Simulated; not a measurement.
# Pb6La2, r2SCAN: a self-consistent calculation at fixed positions

Program: an electronic-structure code (development build), plane waves with its own PAW datasets. The cell is strained, with displaced atoms. It was generated, and needn't be a real material.

## Input

Lengths are in Å, energies in eV and positions fractional. Keys for the starting density, mixing and convergence are left out.

```yaml
crystal:
  lattice:
    - [4.74086, 0.046799, -4.921738]
    - [0.052376, 4.722983, 0.005577]
    - [4.742244, 0.057952, 4.923121]
  atoms:
    - { symbol: Pb, position: [0.231329, 0.494288, 0.735063] }
    - { symbol: Pb, position: [0.75817, 0.443245, 0.221153] }
    - { symbol: Pb, position: [0.002226, 0.023302, 0.488902] }
    - { symbol: Pb, position: [0.477364, 0.00645, 0.001618] }
    - { symbol: Pb, position: [0.221232, 0.558088, 0.236628] }
    - { symbol: Pb, position: [0.730211, 0.525108, 0.731948] }
    - { symbol: La, position: [0.998158, 0.975626, 0.996397] }
    - { symbol: La, position: [0.504177, 0.981416, 0.484463] }
kpoints:
  mp_grid: { grid: [3, 4, 3], shift: [0.5, 0.5, 0.0] }
magnetization:
  spin_polarized: false
scf:
  occupations: { method: cold, width: 0.0197 }
  lower_state_search: "off"
hamiltonian:
  pseudopotentials: { kind: paw }
  xc: r2scan
basis:
  ecutwfc: 500
```

## Result

- Free energy: -84057.5695 eV per cell, -10507.1962 eV per atom (its zero depends on the PAW datasets)
- Energy extrapolated to zero smearing: -84057.5695 eV per cell
- Valence electrons: 106
- k-points at the start of the run: 18
- Spin: not polarised

Electrons near each atom are the smooth valence density's integral over a sphere (radii in Å: Pb 1.40, La 1.40). The spheres may overlap, only waves up to 11 Å⁻¹ are summed, and the values aren't ionic charges.

| Atom | Electrons |
|---|---|
| Pb 1 | 12.12 |
| Pb 2 | 12.15 |
| Pb 3 | 12.14 |
| Pb 4 | 12.12 |
| Pb 5 | 12.20 |
| Pb 6 | 12.13 |
| La 7 | 8.32 |
| La 8 | 8.26 |

Long-wave Fourier components of the smooth valence density, as its integral over the cell times exp(-iG·r), in electrons:

| h k l | d, Å | Re | Im |
|---|---|---|---|
| 0 0 1 | 6.830 | 0.78 | -1.51 |
| 1 0 0 | 6.828 | 2.86 | -1.39 |
| 1 0 -1 | 4.922 | -6.79 | 1.68 |
| 1 0 1 | 4.741 | -6.82 | -2.94 |
| 0 1 0 | 4.722 | -6.01 | 1.30 |
| 0 1 1 | 3.917 | -1.34 | -1.58 |
| 1 1 0 | 3.910 | 2.70 | -1.85 |
| 1 -1 0 | 3.858 | -6.63 | -0.71 |
| 0 1 -1 | 3.853 | 0.79 | 3.06 |
| 0 0 2 | 3.415 | -6.57 | -5.80 |
| 2 0 0 | 3.414 | -6.64 | -4.21 |
| 1 -1 -1 | 3.412 | -7.83 | -14.1 |
| 1 1 -1 | 3.404 | -6.86 | 6.70 |
| 1 1 1 | 3.383 | -6.33 | -4.40 |

This state isn't known to be the ground state.
